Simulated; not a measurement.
# VKF3, HSE06: a self-consistent calculation at fixed positions

Program: an electronic-structure code (development build), plane waves with its own PAW datasets. The cell is a known structure type with other elements put in, at an estimated volume. It was generated, and needn't be a real material.

## Input

Lengths are in Å, energies in eV and positions fractional. Keys for the starting density, mixing and convergence are left out.

```yaml
crystal:
  lattice:
    - [4.130671, 0.0, 0.0]
    - [0.0, 4.130671, 0.0]
    - [0.0, 0.0, 4.130671]
  atoms:
    - { symbol: V, position: [0.0, 0.0, 0.0], spin: 2.0 }
    - { symbol: K, position: [0.5, 0.5, 0.5], spin: 0.0 }
    - { symbol: F, position: [0.5, 0.0, 0.0], spin: 0.0 }
    - { symbol: F, position: [0.0, 0.5, 0.0], spin: 0.0 }
    - { symbol: F, position: [0.0, 0.0, 0.5], spin: 0.0 }
kpoints:
  mp_grid: { grid: [3, 3, 3], shift: [0, 0, 0] }
magnetization:
  spin_polarized: true
scf:
  occupations: { method: fermi_dirac, width: 0.0322 }
hamiltonian:
  pseudopotentials: { kind: paw }
  xc: hse06
basis:
  ecutwfc: 420
```

## Result

The hybrid ran on the mesh above. Its free energy and density were then corrected to a 4×4×4 mesh, by adding the change that a PBE run showed between the two meshes.

- Free energy: -6880.9817 eV per cell, -1376.1963 eV per atom (its zero depends on the PAW datasets)
- Valence electrons: 43
- k-points at the start of the run: 4
- Spin: collinear
- Total spin moment of the cell: about 3.0 μB

Electrons near each atom are the smooth valence density's integral over a sphere (radii in Å: V 1.40, K 1.40, F 0.96). The spheres may overlap, only waves up to 11 Å⁻¹ are summed, and the values aren't ionic charges. The spin moments are the program's own, from other spheres that don't overlap.

| Atom | Electrons | Spin moment, μB |
|---|---|---|
| V 1 | 12.34 | 2.27 |
| K 2 | 7.83 | 0.00 |
| F 3 | 6.78 | 0.03 |
| F 4 | 6.78 | 0.03 |
| F 5 | 6.78 | 0.03 |

Long-wave Fourier components of the smooth valence density, as its integral over the cell times exp(-iG·r), in electrons:

| h k l | d, Å | Re | Im |
|---|---|---|---|
| 0 0 1 | 4.131 | 9.87 | 0.00 |
| 0 1 0 | 4.131 | 9.87 | 0.00 |
| 1 0 0 | 4.131 | 9.87 | 0.00 |
| 0 1 1 | 2.921 | 7.70 | 0.00 |
| 0 1 -1 | 2.921 | 7.70 | 0.00 |
| 1 0 1 | 2.921 | 7.70 | 0.00 |
| 1 0 -1 | 2.921 | 7.70 | 0.00 |
| 1 1 0 | 2.921 | 7.70 | 0.00 |
| 1 -1 0 | 2.921 | 7.70 | 0.00 |
| 1 1 1 | 2.385 | -11.1 | 0.00 |
| 1 1 -1 | 2.385 | -11.1 | 0.00 |
| 1 -1 1 | 2.385 | -11.1 | 0.00 |
| 1 -1 -1 | 2.385 | -11.1 | 0.00 |
| 0 0 2 | 2.065 | 21.7 | 0.00 |

This state isn't known to be the ground state. A hybrid can settle in a wrong state on a partly filled d or f shell, so these values are doubtful.
